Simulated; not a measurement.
# Se8Mo4, r2SCAN: a self-consistent calculation at fixed positions

Program: an electronic-structure code (development build), plane waves with its own PAW datasets. The cell is a slab in vacuum. It was generated, and needn't be a real material.

## Input

Lengths are in Å, energies in eV and positions fractional. Keys for the starting density, mixing and convergence are left out.

```yaml
crystal:
  lattice:
    - [3.401972, 0.0, 0.0]
    - [1.671317, -2.950397, 0.0]
    - [0.0, 0.0, 39.60806232]
  atoms:
    - { symbol: Se, position: [0.28675, 0.412903, 0.38036644] }
    - { symbol: Se, position: [0.149259, 0.547038, 0.70287387] }
    - { symbol: Se, position: [0.680881, 0.674099, 0.21460277] }
    - { symbol: Se, position: [0.540982, 0.825784, 0.54255237] }
    - { symbol: Se, position: [0.227519, 0.474521, 0.45942716] }
    - { symbol: Se, position: [0.135436, 0.596424, 0.78539723] }
    - { symbol: Se, position: [0.625524, 0.736168, 0.29959065] }
    - { symbol: Se, position: [0.511281, 0.842867, 0.62162715] }
    - { symbol: Mo, position: [0.276382, 0.396902, 0.25649179] }
    - { symbol: Mo, position: [0.186069, 0.512235, 0.58630932] }
    - { symbol: Mo, position: [0.612618, 0.73145, 0.41839129] }
    - { symbol: Mo, position: [0.48241, 0.955276, 0.74492455] }
kpoints:
  mp_grid: { grid: [6, 6, 1], shift: [0.0, 0.5, 0.0] }
magnetization:
  spin_polarized: false
scf:
  occupations: { method: fermi_dirac }
  lower_state_search: "off"
hamiltonian:
  pseudopotentials: { kind: paw }
  xc: r2scan
efield:
  axis: 3
  dipole_correction: true
basis:
  ecutwfc: 500
```

## Result

- Free energy: -63702.7046 eV per cell, -5308.5587 eV per atom (its zero depends on the PAW datasets)
- Energy extrapolated to zero smearing: -63702.6940 eV per cell
- Valence electrons: 184
- k-points at the start of the run: 18
- Spin: not polarised

Electrons near each atom are the smooth valence density's integral over a sphere (radii in Å: Se 1.40, Mo 1.40). The spheres may overlap, only waves up to 11 Å⁻¹ are summed, and the values aren't ionic charges.

| Atom | Electrons |
|---|---|
| Se 1 | 15.28 |
| Se 2 | 15.12 |
| Se 3 | 15.12 |
| Se 4 | 15.03 |
| Se 5 | 15.16 |
| Se 6 | 15.16 |
| Se 7 | 15.06 |
| Se 8 | 15.41 |
| Mo 9 | 12.62 |
| Mo 10 | 12.84 |
| Mo 11 | 12.83 |
| Mo 12 | 12.70 |

Long-wave Fourier components of the smooth valence density, as its integral over the cell times exp(-iG·r), in electrons:

| h k l | d, Å | Re | Im |
|---|---|---|---|
| 0 0 1 | 39.608 | -81.6 | 0.77 |
| 0 0 2 | 19.804 | -39.3 | -0.12 |
| 0 0 3 | 13.203 | 6.68 | -0.59 |
| 0 0 4 | 9.902 | 27.4 | 0.39 |
| 0 0 5 | 7.922 | 30.5 | -0.88 |
| 0 0 6 | 6.601 | -52.0 | 2.62 |
| 0 0 7 | 5.658 | 12.5 | -3.13 |
| 0 0 8 | 4.951 | -2.49 | 1.09 |
| 0 0 9 | 4.401 | 2.07 | 1.32 |
| 0 0 10 | 3.961 | 17.5 | -1.72 |
| 0 0 11 | 3.601 | 5.30 | 0.28 |
| 0 0 12 | 3.301 | -53.5 | 1.47 |
| 0 0 13 | 3.047 | 42.4 | -2.02 |
| 1 0 0 | 2.960 | -32.5 | -27.5 |

This state isn't known to be the ground state.
